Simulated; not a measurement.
# Ni2Ga2, HSE06: a self-consistent calculation at fixed positions

Program: an electronic-structure code (development build), plane waves with its own PAW datasets. The cell is a known structure type with other elements put in, then strained and with its atoms displaced. It was generated, and needn't be a real material.

## Input

Lengths are in Å, energies in eV and positions fractional. Keys for the starting density, mixing and convergence are left out.

```yaml
crystal:
  lattice:
    - [3.566397, -0.040866, 0.036693]
    - [1.834864, -4.495499, 0.12076]
    - [-0.037207, 0.082142, -3.590354]
  atoms:
    - { symbol: Ni, position: [0.148427, 0.704054, 0.758625], spin: 2.0 }
    - { symbol: Ni, position: [0.852273, 0.302088, 0.257197], spin: -2.0 }
    - { symbol: Ga, position: [0.441096, 0.12221, 0.741608] }
    - { symbol: Ga, position: [0.561063, 0.876656, 0.254085] }
kpoints:
  mp_grid: { grid: [6, 4, 5], shift: [0, 0, 0] }
magnetization:
  spin_polarized: true
scf:
  occupations: { method: fermi_dirac }
hamiltonian:
  pseudopotentials: { kind: paw }
  xc: hse06
basis:
  ecutwfc: 420
```

## Result

- Free energy: -19240.6262 eV per cell, -4810.1566 eV per atom (its zero depends on the PAW datasets)
- Energy extrapolated to zero smearing: -19240.6135 eV per cell
- Valence electrons: 62
- k-points at the start of the run: 62
- Spin: collinear, with every site's spin moment under 0.01 μB

Electrons near each atom are the smooth valence density's integral over a sphere (radii in Å: Ni 1.38, Ga 1.40). The spheres may overlap, only waves up to 11 Å⁻¹ are summed, and the values aren't ionic charges.

| Atom | Electrons |
|---|---|
| Ni 1 | 17.56 |
| Ni 2 | 17.55 |
| Ga 3 | 12.74 |
| Ga 4 | 12.75 |

Long-wave Fourier components of the smooth valence density, as the integral over the cell of the density times exp(-iG·r), in electrons:

| h k l | d, Å | Re | Im |
|---|---|---|---|
| 0 1 0 | 4.471 | 5.91 | 0.24 |
| 0 0 1 | 3.587 | -0.65 | -0.02 |
| 1 1 0 | 3.337 | -1.01 | -0.30 |
| 1 0 0 | 3.287 | -0.67 | 0.08 |
| 0 1 -1 | 2.862 | 12.6 | 0.91 |
| 0 1 1 | 2.738 | -13.4 | 1.93 |
| 1 1 -1 | 2.488 | 26.9 | 0.45 |
| 1 0 -1 | 2.425 | -24.5 | -0.82 |
| 1 0 1 | 2.421 | 25.9 | -0.97 |
| 1 1 1 | 2.401 | -24.9 | 1.34 |
| 1 2 0 | 2.312 | -28.5 | 0.91 |
| 1 -1 0 | 2.262 | -28.1 | -0.31 |
| 0 2 0 | 2.235 | -18.2 | 0.73 |
| 1 2 -1 | 1.987 | 19.3 | -0.11 |

This state isn't known to be the ground state.
